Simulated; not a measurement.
# SLi2, PBEsol: a self-consistent calculation at fixed positions

Program: an electronic-structure code (development build), plane waves with its own PAW datasets. The cell is a known structure type with other elements put in, then strained and with its atoms displaced. It was generated, and needn't be a real material.

## Input

Lengths are in Å, energies in eV and positions fractional. Keys for the starting density, mixing and convergence are left out.

```yaml
crystal:
  lattice:
    - [-0.013855, 2.849342, 2.845067]
    - [2.860062, -0.01632, 2.847533]
    - [2.857151, 2.848896, -0.013408]
  atoms:
    - { symbol: S, position: [0.023888, 0.988329, 0.010259] }
    - { symbol: Li, position: [0.272828, 0.232738, 0.227258] }
    - { symbol: Li, position: [0.757716, 0.756881, 0.734637] }
kpoints:
  mp_grid: { grid: [5, 5, 5], shift: [0.0, 0.0, 0.0] }
magnetization:
  spin_polarized: false
scf:
  occupations: { method: methfessel_paxton, width: 0.1579 }
  lower_state_search: "off"
hamiltonian:
  pseudopotentials: { kind: paw }
  xc: pbesol
basis:
  ecutwfc: 420
```

## Result

- Free energy: -1294.9138 eV per cell, -431.6379 eV per atom (its zero depends on the PAW datasets)
- Energy extrapolated to zero smearing: -1294.9138 eV per cell
- Valence electrons: 12
- k-points at the start of the run: 63
- Spin: not polarised

Electrons near each atom are the smooth valence density's integral over a sphere (radii in Å: S 1.32, Li 1.40). The spheres may overlap, only waves up to 11 Å⁻¹ are summed, and the values aren't ionic charges.

| Atom | Electrons |
|---|---|
| S 1 | 5.39 |
| Li 2 | 2.90 |
| Li 3 | 2.89 |

Long-wave Fourier components of the smooth valence density, as its integral over the cell times exp(-iG·r), in electrons:

| h k l | d, Å | Re | Im |
|---|---|---|---|
| 0 1 0 | 3.309 | 3.45 | 0.24 |
| 1 0 0 | 3.305 | 2.93 | -0.46 |
| 0 0 1 | 3.305 | 3.24 | -0.21 |
| 1 1 1 | 3.284 | 2.89 | -0.47 |
| 0 1 1 | 2.865 | -1.10 | -0.53 |
| 1 0 1 | 2.857 | -1.23 | -0.62 |
| 1 1 0 | 2.853 | -1.17 | 0.04 |
| 1 -1 0 | 2.029 | 3.76 | -0.56 |
| 1 0 -1 | 2.026 | 3.73 | -0.71 |
| 0 1 -1 | 2.025 | 3.80 | -0.15 |
| 1 2 1 | 2.018 | 3.75 | 0.21 |
| 1 1 2 | 2.017 | 3.71 | 0.36 |
| 2 1 1 | 2.013 | 3.73 | -0.34 |
| 1 -1 -1 | 1.730 | 0.63 | -0.12 |

This state isn't known to be the ground state.
